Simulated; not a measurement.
# O2F2Cl2, a composed functional: a self-consistent calculation at fixed positions

Program: an electronic-structure code (development build), plane waves with its own PAW datasets. The cell is a known structure type with other elements put in, at an estimated volume. It was generated, and needn't be a real material.

## Input

Lengths are in Å, energies in eV and positions fractional. Keys for the starting density, mixing and convergence are left out.

```yaml
crystal:
  lattice:
    - [3.531002, 0.0, 0.0]
    - [0.0, 3.531002, 0.0]
    - [0.0, 0.0, 5.954667]
  atoms:
    - { symbol: O, position: [0.25, 0.25, 0.2015] }
    - { symbol: O, position: [0.75, 0.75, 0.7985] }
    - { symbol: F, position: [0.75, 0.25, 0.0] }
    - { symbol: F, position: [0.25, 0.75, 0.0] }
    - { symbol: Cl, position: [0.25, 0.25, 0.6429] }
    - { symbol: Cl, position: [0.75, 0.75, 0.3571] }
kpoints:
  mp_grid: { grid: [4, 4, 2], shift: [0, 0, 0] }
magnetization:
  spin_polarized: false
scf:
  occupations: { method: fermi_dirac }
hamiltonian:
  pseudopotentials: { kind: paw }
  xc:
    exchange: pbe
    correlation: pbe
    exx: { coeff: 0.493, omega: 0.202 }
basis:
  ecutwfc: 420
```

## Result

The hybrid ran on the mesh above. Its free energy and density were then corrected to a 5×5×3 mesh, by adding the change that a PBE run showed between the two meshes.

- Free energy: -4881.3923 eV per cell, -813.5654 eV per atom (its zero depends on the PAW datasets)
- Valence electrons: 40
- k-points at the start of the run: 12
- Spin: not polarised

Electrons near each atom are the smooth valence density's integral over a sphere (radii in Å: O 0.95, F 0.96, Cl 1.28). The spheres may overlap, only waves up to 11 Å⁻¹ are summed, and the values aren't ionic charges.

| Atom | Electrons |
|---|---|
| O 1 | 4.93 |
| O 2 | 4.93 |
| F 3 | 6.52 |
| F 4 | 6.52 |
| Cl 5 | 5.85 |
| Cl 6 | 5.85 |

Long-wave Fourier components of the smooth valence density, as its integral over the cell times exp(-iG·r), in electrons:

| h k l | d, Å | Re | Im |
|---|---|---|---|
| 0 0 1 | 5.955 | 9.27 | 0.00 |
| 0 1 1 | 3.037 | -2.54 | 0.00 |
| 0 1 -1 | 3.037 | 2.54 | 0.00 |
| 1 0 1 | 3.037 | -2.54 | 0.00 |
| 1 0 -1 | 3.037 | 2.54 | 0.00 |
| 0 0 2 | 2.977 | 2.90 | 0.00 |
| 1 1 0 | 2.497 | -2.51 | 0.00 |
| 1 -1 0 | 2.497 | 2.51 | 0.00 |
| 1 1 1 | 2.303 | 9.62 | 0.00 |
| 1 1 -1 | 2.303 | 9.62 | 0.00 |
| 1 -1 1 | 2.303 | -9.62 | 0.00 |
| 1 -1 -1 | 2.303 | -9.62 | 0.00 |
| 0 1 2 | 2.276 | -7.41 | 0.00 |
| 0 1 -2 | 2.276 | 7.41 | 0.00 |

This state isn't known to be the ground state.
